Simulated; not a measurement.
# PbBa3O, a composed functional: a self-consistent calculation at fixed positions

Program: an electronic-structure code (development build), plane waves with its own PAW datasets. The cell is strained, with displaced atoms. It was generated, and needn't be a real material.

## Input

Lengths are in Å, energies in eV and positions fractional. Keys for the starting density, mixing and convergence are left out.

```yaml
crystal:
  lattice:
    - [5.841306, -0.122101, 0.16294]
    - [-0.122101, 5.403751, 0.066032]
    - [0.16294, 0.066032, 5.228786]
  atoms:
    - { symbol: Pb, position: [0.012746, 0.982936, 0.988053] }
    - { symbol: Ba, position: [0.994816, 0.486977, 0.493733] }
    - { symbol: Ba, position: [0.511634, 0.019919, 0.489912] }
    - { symbol: Ba, position: [0.499556, 0.50413, 0.000859] }
    - { symbol: O, position: [0.528228, 0.490384, 0.490215] }
kpoints:
  mp_grid: { grid: [3, 4, 4], shift: [0.0, 0.0, 0.0] }
magnetization:
  spin_polarized: false
scf:
  occupations: { method: gaussian, width: 0.036 }
  lower_state_search: "off"
hamiltonian:
  pseudopotentials: { kind: paw }
  xc: { exchange: r2scan, correlation: pbesol }
basis:
  ecutwfc: 500
```

## Result

- Free energy: -30434.2850 eV per cell, -6086.8570 eV per atom (its zero depends on the PAW datasets)
- Energy extrapolated to zero smearing: -30434.2850 eV per cell
- Valence electrons: 50
- k-points at the start of the run: 26
- Spin: not polarised

Electrons near each atom are the smooth valence density's integral over a sphere (radii in Å: Pb 1.40, Ba 1.40, O 0.95). The spheres may overlap, only waves up to 11 Å⁻¹ are summed, and the values aren't ionic charges.

| Atom | Electrons |
|---|---|
| Pb 1 | 12.10 |
| Ba 2 | 7.38 |
| Ba 3 | 7.40 |
| Ba 4 | 7.41 |
| O 5 | 5.67 |

Long-wave Fourier components of the smooth valence density, as its integral over the cell times exp(-iG·r), in electrons:

| h k l | d, Å | Re | Im |
|---|---|---|---|
| 1 0 0 | 5.829 | -0.85 | 0.80 |
| 0 1 0 | 5.399 | -0.96 | -0.34 |
| 0 0 1 | 5.221 | -0.86 | -0.21 |
| 1 -1 0 | 4.052 | 9.71 | -2.99 |
| 1 0 1 | 4.010 | 9.97 | -1.09 |
| 1 1 0 | 3.876 | 9.91 | -0.07 |
| 0 1 1 | 3.804 | 9.51 | 3.38 |
| 1 0 -1 | 3.778 | 9.39 | -3.35 |
| 0 1 -1 | 3.704 | 9.66 | 1.47 |
| 1 -1 1 | 3.235 | 14.8 | 0.46 |
| 1 1 1 | 3.204 | 14.5 | 1.06 |
| 1 -1 -1 | 3.168 | 14.2 | -0.86 |
| 1 1 -1 | 3.028 | 13.2 | -0.22 |
| 2 0 0 | 2.914 | 21.1 | -3.00 |

This state isn't known to be the ground state.
